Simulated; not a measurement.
# GaHGeCa, PBE: a self-consistent calculation at fixed positions

Program: an electronic-structure code (development build), plane waves with its own PAW datasets. The cell matches entry 4124018 of the Crystallography Open Database, at 1.043 times its volume per atom.

## Input

Lengths are in Å, energies in eV and positions fractional. Keys for the starting density, mixing and convergence are left out.

```yaml
crystal:
  lattice:
    - [2.104679, 3.645406, 0.0]
    - [-2.104679, 3.645406, 0.0]
    - [0.0, 0.0, 4.867092]
  atoms:
    - { symbol: Ga, position: [0.6667, 0.6666, 0.5652] }
    - { symbol: H, position: [0.6667, 0.6666, 0.9293] }
    - { symbol: Ge, position: [0.3333, 0.3334, 0.4243] }
    - { symbol: Ca, position: [0.0, 0.0, 0.0] }
kpoints:
  mp_grid: { grid: [5, 5, 4], shift: [0.0, 0.0, 0.0] }
magnetization:
  spin_polarized: false
scf:
  occupations: { method: fermi_dirac }
  lower_state_search: "off"
hamiltonian:
  pseudopotentials: { kind: paw }
  xc: pbe
basis:
  ecutwfc: 420
```

## Result

- Free energy: -9912.3955 eV per cell, -2478.0989 eV per atom (its zero depends on the PAW datasets)
- Energy extrapolated to zero smearing: -9912.3929 eV per cell
- Valence electrons: 38
- k-points at the start of the run: 33
- Spin: not polarised

Electrons near each atom are the smooth valence density's integral over a sphere (radii in Å: Ga 1.40, H 0.66, Ge 1.40, Ca 1.40). The spheres may overlap, only waves up to 11 Å⁻¹ are summed, and the values aren't ionic charges.

| Atom | Electrons |
|---|---|
| Ga 1 | 12.22 |
| H 2 | 0.67 |
| Ge 3 | 13.05 |
| Ca 4 | 8.40 |

Long-wave Fourier components of the smooth valence density, as its integral over the cell times exp(-iG·r), in electrons:

| h k l | d, Å | Re | Im |
|---|---|---|---|
| 0 0 1 | 4.867 | -12.4 | -0.70 |
| 0 1 0 | 3.645 | -4.39 | 0.00 |
| 1 1 0 | 3.645 | -4.38 | 0.00 |
| 1 0 0 | 3.645 | -4.38 | 0.00 |
| 0 1 1 | 2.918 | 6.32 | 1.04 |
| 0 1 -1 | 2.918 | 20.6 | 0.50 |
| 1 0 1 | 2.918 | 6.31 | 1.04 |
| 1 0 -1 | 2.918 | 20.6 | 0.50 |
| 1 1 1 | 2.918 | 20.6 | -0.50 |
| 1 1 -1 | 2.918 | 6.31 | -1.04 |
| 0 0 2 | 2.433 | 15.4 | 1.46 |
| 1 2 0 | 2.105 | 19.1 | 0.00 |
| 1 -1 0 | 2.105 | 19.1 | 0.00 |
| 2 1 0 | 2.105 | 19.1 | 0.00 |

This state isn't known to be the ground state.
